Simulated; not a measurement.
# SrMnHTi, PBE +U: a self-consistent calculation at fixed positions

Program: an electronic-structure code (development build), plane waves with its own PAW datasets. The cell is a known structure type with other elements put in, at an estimated volume. It was generated, and needn't be a real material.

## Input

Lengths are in Å, energies in eV and positions fractional. Keys for the starting density, mixing and convergence are left out.

```yaml
crystal:
  lattice:
    - [4.167449, 0.0, 0.0]
    - [-2.083725, 3.60912123, 0.0]
    - [0.0, 0.0, 4.82590773]
  symmetry: { detect: false, time_reversal: true }
  atoms:
    - { symbol: Sr, position: [0.0, 0.0, 0.0] }
    - { symbol: Mn, position: [0.3333, 0.6667, 0.4521], spin: 4.5 }
    - { symbol: H, position: [0.6667, 0.3333, 0.9366] }
    - { symbol: Ti, position: [0.6667, 0.3333, 0.6006], spin: 1.0 }
kpoints:
  mp_grid: { grid: [5, 5, 4], shift: [0.0, 0.0, 0.0] }
magnetization:
  spin_polarized: true
scf:
  occupations: { method: fermi_dirac, width: 0.0144 }
  lower_state_search: standard
hamiltonian:
  pseudopotentials: { kind: paw }
  xc: pbe
  hubbard:
    projectors: all-electron-ortho-atomic
    sites:
      - { species: Mn, l: d, u_eff: 2.66 }
      - { species: Ti, l: d, u_eff: 4.74 }
basis:
  ecutwfc: 420
```

## Result

- Free energy: -9951.5252 eV per cell, -2487.8813 eV per atom (its zero depends on the PAW datasets)
- Energy extrapolated to zero smearing: -9951.5246 eV per cell
- Valence electrons: 38
- k-points at the start of the run: 51
- Spin: collinear
- Total spin moment of the cell: about 1.7 μB

Electrons near each atom are the smooth valence density's integral over a sphere (radii in Å: Sr 1.40, Mn 1.40, H 0.66, Ti 1.40). The spheres may overlap, only waves up to 11 Å⁻¹ are summed, and the values aren't ionic charges. The spin moments are the program's own, from other spheres that don't overlap.

| Atom | Electrons | Spin moment, μB |
|---|---|---|
| Sr 1 | 8.16 | -0.03 |
| Mn 2 | 14.23 | 3.84 |
| H 3 | 0.76 | -0.01 |
| Ti 4 | 11.20 | -1.01 |

Long-wave Fourier components of the smooth valence density, as its integral over the cell times exp(-iG·r), in electrons:

| h k l | d, Å | Re | Im |
|---|---|---|---|
| 0 0 1 | 4.826 | -12.1 | 2.30 |
| 0 1 0 | 3.609 | -4.66 | 1.88 |
| 1 -1 0 | 3.609 | -4.67 | 1.87 |
| 1 0 0 | 3.609 | -4.65 | -1.87 |
| 0 1 1 | 2.890 | 18.2 | -4.81 |
| 0 1 -1 | 2.890 | 5.28 | -3.18 |
| 1 -1 1 | 2.890 | 18.2 | -4.77 |
| 1 -1 -1 | 2.890 | 5.29 | -3.20 |
| 1 0 1 | 2.890 | 5.28 | 3.20 |
| 1 0 -1 | 2.890 | 18.2 | 4.77 |
| 0 0 2 | 2.413 | 13.2 | -0.08 |
| 1 -2 0 | 2.084 | 16.1 | -0.01 |
| 1 1 0 | 2.084 | 16.1 | 0.01 |
| 2 -1 0 | 2.084 | 16.0 | 0.00 |

This state isn't known to be the ground state.
